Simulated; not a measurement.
# N2Ir4F2, a composed functional: a self-consistent calculation at fixed positions

Program: an electronic-structure code (development build), plane waves with its own PAW datasets. The cell is disordered. It was generated, and needn't be a real material.

## Input

Lengths are in Å, energies in eV and positions fractional. Keys for the starting density, mixing and convergence are left out.

```yaml
crystal:
  lattice:
    - [3.973416, 0.502425, 0.098872]
    - [-0.445291, 4.962437, 0.351889]
    - [0.471441, 0.647736, 4.586342]
  atoms:
    - { symbol: "N", position: [0.859431, 0.183618, 0.385785] }
    - { symbol: "N", position: [0.37372, 0.560993, 0.559296] }
    - { symbol: Ir, position: [0.865039, 0.741606, 0.554806] }
    - { symbol: Ir, position: [0.435132, 0.879445, 0.160789] }
    - { symbol: Ir, position: [0.133276, 0.470079, 0.020583] }
    - { symbol: Ir, position: [0.343894, 0.118175, 0.620918] }
    - { symbol: F, position: [0.868319, 0.004766, 0.860177] }
    - { symbol: F, position: [0.866373, 0.310893, 0.689751] }
kpoints:
  mp_grid: { grid: [5, 4, 4], shift: [0.5, 0.0, 0.0] }
magnetization:
  spin_polarized: false
scf:
  occupations: { method: fermi_dirac, width: 0.0429 }
  lower_state_search: "off"
hamiltonian:
  pseudopotentials: { kind: paw }
  xc: { exchange: { b88: 0.87, rpw86: 0.13 }, correlation: pbe }
basis:
  ecutwfc: 420
```

## Result

- Free energy: -50292.0091 eV per cell, -6286.5011 eV per atom (its zero depends on the PAW datasets)
- Energy extrapolated to zero smearing: -50291.9896 eV per cell
- Valence electrons: 92
- k-points at the start of the run: 42
- Spin: not polarised

Electrons near each atom are the smooth valence density's integral over a sphere (radii in Å: N 1.02, Ir 1.40, F 0.96). The spheres may overlap, only waves up to 11 Å⁻¹ are summed, and the values aren't ionic charges.

| Atom | Electrons |
|---|---|
| N 1 | 4.72 |
| N 2 | 4.78 |
| Ir 3 | 16.14 |
| Ir 4 | 16.02 |
| Ir 5 | 15.87 |
| Ir 6 | 16.17 |
| F 7 | 6.92 |
| F 8 | 6.93 |

Long-wave Fourier components of the smooth valence density, as its integral over the cell times exp(-iG·r), in electrons:

| h k l | d, Å | Re | Im |
|---|---|---|---|
| 0 1 0 | 4.895 | 7.52 | 2.98 |
| 0 0 1 | 4.520 | -6.99 | 9.77 |
| 1 0 0 | 3.965 | 5.87 | -6.00 |
| 0 1 1 | 3.700 | 4.43 | 0.20 |
| 1 0 1 | 3.207 | -4.22 | -0.18 |
| 1 1 0 | 3.096 | -17.5 | 0.24 |
| 1 -1 0 | 3.066 | -7.67 | 6.81 |
| 0 1 -1 | 3.038 | -14.0 | -0.13 |
| 1 1 1 | 2.884 | -5.93 | -0.05 |
| 1 0 -1 | 2.796 | 6.30 | -17.0 |
| 1 -1 -1 | 2.557 | -18.4 | 7.97 |
| 1 -1 1 | 2.519 | -3.91 | 26.2 |
| 0 2 0 | 2.447 | 2.14 | 1.22 |
| 0 2 1 | 2.353 | 25.8 | 13.4 |

This state isn't known to be the ground state.
